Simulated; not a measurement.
# Li2K, a composed functional: a self-consistent calculation at fixed positions

Program: an electronic-structure code (development build), plane waves with its own PAW datasets. The cell is a crystal's, with a point defect. It was generated, and needn't be a real material.

## Input

Lengths are in Å, energies in eV and positions fractional. Keys for the starting density, mixing and convergence are left out.

```yaml
crystal:
  lattice:
    - [1.986494, 3.455494, -0.023033]
    - [-1.942548, 3.430121, -0.008291]
    - [-0.039558, -2.325761, 6.654874]
  atoms:
    - { symbol: Li, position: [0.26605, 0.264367, 0.758623] }
    - { symbol: Li, position: [0.748618, 0.755192, 0.223897] }
    - { symbol: K, position: [0.525368, 0.481948, 0.496836] }
kpoints:
  mp_grid: { grid: [3, 3, 2], shift: [0, 0, 0] }
magnetization:
  spin_polarized: false
scf:
  occupations: { method: fermi_dirac }
hamiltonian:
  pseudopotentials: { kind: paw }
  xc: { preset: r2scan0, exx: 0.221 }
basis:
  ecutwfc: 500
```

## Result

The hybrid ran on the mesh above. Its free energy and density were then corrected to a 5×5×3 mesh, by adding the change that an r2SCAN run showed between the two meshes.

- Free energy: -1950.4218 eV per cell, -650.1406 eV per atom (its zero depends on the PAW datasets)
- Valence electrons: 15
- k-points at the start of the run: 10
- Spin: not polarised

Electrons near each atom are the smooth valence density's integral over a sphere (radii in Å: Li 1.40, K 1.40). The spheres may overlap, only waves up to 11 Å⁻¹ are summed, and the values aren't ionic charges.

| Atom | Electrons |
|---|---|
| Li 1 | 2.37 |
| Li 2 | 2.36 |
| K 3 | 7.93 |

Long-wave Fourier components of the smooth valence density, as its integral over the cell times exp(-iG·r), in electrons:

| h k l | d, Å | Re | Im |
|---|---|---|---|
| 0 0 1 | 6.644 | -7.04 | -0.12 |
| 1 1 -1 | 3.397 | -5.45 | 0.36 |
| 1 0 0 | 3.375 | -5.49 | 0.87 |
| 0 1 0 | 3.347 | -5.41 | -0.60 |
| 0 0 2 | 3.322 | 1.90 | -0.17 |
| 1 0 -1 | 3.255 | 1.66 | -0.59 |
| 1 1 0 | 3.245 | 1.75 | 0.14 |
| 0 1 -1 | 3.211 | 1.71 | 0.90 |
| 1 1 -2 | 2.844 | 8.04 | -1.13 |
| 1 0 1 | 2.812 | 8.00 | -0.62 |
| 0 1 1 | 2.808 | 8.02 | 0.60 |
| 1 0 -2 | 2.615 | -4.82 | 0.95 |
| 1 1 1 | 2.594 | -4.97 | 0.15 |
| 0 1 -2 | 2.582 | -4.92 | -0.22 |

This state isn't known to be the ground state.
